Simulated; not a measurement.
# CdN2Br2, a composed functional: a self-consistent calculation at fixed positions

Program: an electronic-structure code (development build), plane waves with its own PAW datasets. The cell matches entry 9008056 of the Crystallography Open Database, at 1.007 times its volume per atom.

## Input

Lengths are in Å, energies in eV and positions fractional. Keys for the starting density, mixing and convergence are left out.

```yaml
crystal:
  lattice:
    - [4.28519877, 4.28519877, 0.0]
    - [4.28519877, -4.28519877, 0.0]
    - [0.0, 0.0, -4.13985284]
  atoms:
    - { symbol: Cd, position: [0.0, 0.0, 0.0] }
    - { symbol: "N", position: [0.25, 0.75, 0.0] }
    - { symbol: "N", position: [0.75, 0.25, 0.0] }
    - { symbol: Br, position: [0.233, 0.233, 0.5] }
    - { symbol: Br, position: [0.767, 0.767, 0.5] }
kpoints:
  mp_grid: { grid: [3, 3, 4], shift: [0.0, 0.0, 0.0] }
magnetization:
  spin_polarized: false
scf:
  occupations: { method: fermi_dirac }
  lower_state_search: "off"
hamiltonian:
  pseudopotentials: { kind: paw }
  xc: { exchange: r2scan, correlation: pbesol }
basis:
  ecutwfc: 500
```

## Result

- Free energy: -14634.4591 eV per cell, -2926.8918 eV per atom (its zero depends on the PAW datasets)
- Energy extrapolated to zero smearing: -14634.2112 eV per cell
- Valence electrons: 44
- k-points at the start of the run: 12
- Spin: not polarised

Electrons near each atom are the smooth valence density's integral over a sphere (radii in Å: Cd 1.40, N 1.02, Br 1.40). The spheres may overlap, only waves up to 11 Å⁻¹ are summed, and the values aren't ionic charges.

| Atom | Electrons |
|---|---|
| Cd 1 | 18.71 |
| N 2 | 4.17 |
| N 3 | 4.17 |
| Br 4 | 5.91 |
| Br 5 | 5.91 |

Long-wave Fourier components of the smooth valence density, as its integral over the cell times exp(-iG·r), in electrons:

| h k l | d, Å | Re | Im |
|---|---|---|---|
| 0 1 0 | 6.060 | 18.9 | 0.00 |
| 1 0 0 | 6.060 | 18.9 | 0.00 |
| 1 1 0 | 4.285 | 15.2 | 0.00 |
| 1 -1 0 | 4.285 | 17.0 | 0.00 |
| 0 0 1 | 4.140 | 14.9 | 0.00 |
| 0 1 1 | 3.418 | 13.7 | 0.00 |
| 0 1 -1 | 3.418 | 13.7 | 0.00 |
| 1 0 1 | 3.418 | 13.7 | 0.00 |
| 1 0 -1 | 3.418 | 13.7 | 0.00 |
| 0 2 0 | 3.030 | 1.59 | 0.00 |
| 2 0 0 | 3.030 | 1.59 | 0.00 |
| 1 1 1 | 2.977 | 25.2 | 0.00 |
| 1 1 -1 | 2.977 | 25.2 | 0.00 |
| 1 -1 1 | 2.977 | 1.53 | 0.00 |

This state isn't known to be the ground state.
